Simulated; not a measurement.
# Fe4Li4Sb4, r2SCAN: a self-consistent calculation at fixed positions

Program: an electronic-structure code (development build), plane waves with its own PAW datasets. The cell is disordered. It was generated, and needn't be a real material.

## Input

Lengths are in Å, energies in eV and positions fractional. Keys for the starting density, mixing and convergence are left out.

```yaml
crystal:
  lattice:
    - [6.659286, -0.018303, -0.365387]
    - [0.732648, 5.561325, 1.149022]
    - [0.541808, 0.23649, 5.818258]
  atoms:
    - { symbol: Fe, position: [0.349957, 0.323971, 0.985014] }
    - { symbol: Fe, position: [0.351127, 0.810633, 0.981589] }
    - { symbol: Fe, position: [0.032686, 0.754941, 0.25803] }
    - { symbol: Fe, position: [0.741822, 0.559785, 0.008664] }
    - { symbol: Li, position: [0.546596, 0.117767, 0.689668] }
    - { symbol: Li, position: [0.181237, 0.38882, 0.583529] }
    - { symbol: Li, position: [0.478601, 0.458276, 0.325783] }
    - { symbol: Li, position: [0.272476, 0.00736, 0.426709] }
    - { symbol: Sb, position: [0.616969, 0.709242, 0.571358] }
    - { symbol: Sb, position: [0.731188, 0.099819, 0.258384] }
    - { symbol: Sb, position: [0.893399, 0.193392, 0.826733] }
    - { symbol: Sb, position: [0.03271, 0.761521, 0.744026] }
kpoints:
  mp_grid: { grid: [3, 3, 3], shift: [0.0, 0.5, 0.0] }
magnetization:
  spin_polarized: false
scf:
  occupations: { method: fermi_dirac }
  lower_state_search: "off"
hamiltonian:
  pseudopotentials: { kind: paw }
  xc: r2scan
basis:
  ecutwfc: 500
```

## Result

- Free energy: -44748.5053 eV per cell, -3729.0421 eV per atom (its zero depends on the PAW datasets)
- Energy extrapolated to zero smearing: -44748.2188 eV per cell
- Valence electrons: 136
- k-points at the start of the run: 14
- Spin: not polarised

Electrons near each atom are the smooth valence density's integral over a sphere (radii in Å: Fe 1.40, Li 1.40, Sb 1.40). The spheres may overlap, only waves up to 11 Å⁻¹ are summed, and the values aren't ionic charges.

| Atom | Electrons |
|---|---|
| Fe 1 | 15.16 |
| Fe 2 | 15.32 |
| Fe 3 | 15.35 |
| Fe 4 | 15.56 |
| Li 5 | 3.06 |
| Li 6 | 2.97 |
| Li 7 | 3.12 |
| Li 8 | 2.79 |
| Sb 9 | 13.24 |
| Sb 10 | 13.29 |
| Sb 11 | 13.27 |
| Sb 12 | 13.24 |

Long-wave Fourier components of the smooth valence density, as its integral over the cell times exp(-iG·r), in electrons:

| h k l | d, Å | Re | Im |
|---|---|---|---|
| 1 0 0 | 6.625 | 3.71 | 10.7 |
| 0 0 1 | 5.661 | 29.3 | 4.66 |
| 0 1 0 | 5.510 | -1.88 | 21.6 |
| 0 1 1 | 4.554 | -8.25 | -12.5 |
| 1 1 0 | 4.481 | 11.5 | 7.28 |
| 1 0 1 | 4.325 | -1.20 | -6.15 |
| 1 0 -1 | 4.284 | -7.98 | -10.8 |
| 1 -1 0 | 4.028 | 0.81 | -11.5 |
| 1 1 1 | 3.936 | 24.3 | -9.87 |
| 1 -1 -1 | 3.594 | 4.30 | -14.6 |
| 0 1 -1 | 3.534 | -11.3 | -3.33 |
| 2 0 0 | 3.313 | -5.19 | 9.14 |
| 1 1 -1 | 3.204 | -10.7 | -4.35 |
| 1 -1 1 | 3.039 | -10.4 | -4.66 |

This state isn't known to be the ground state.
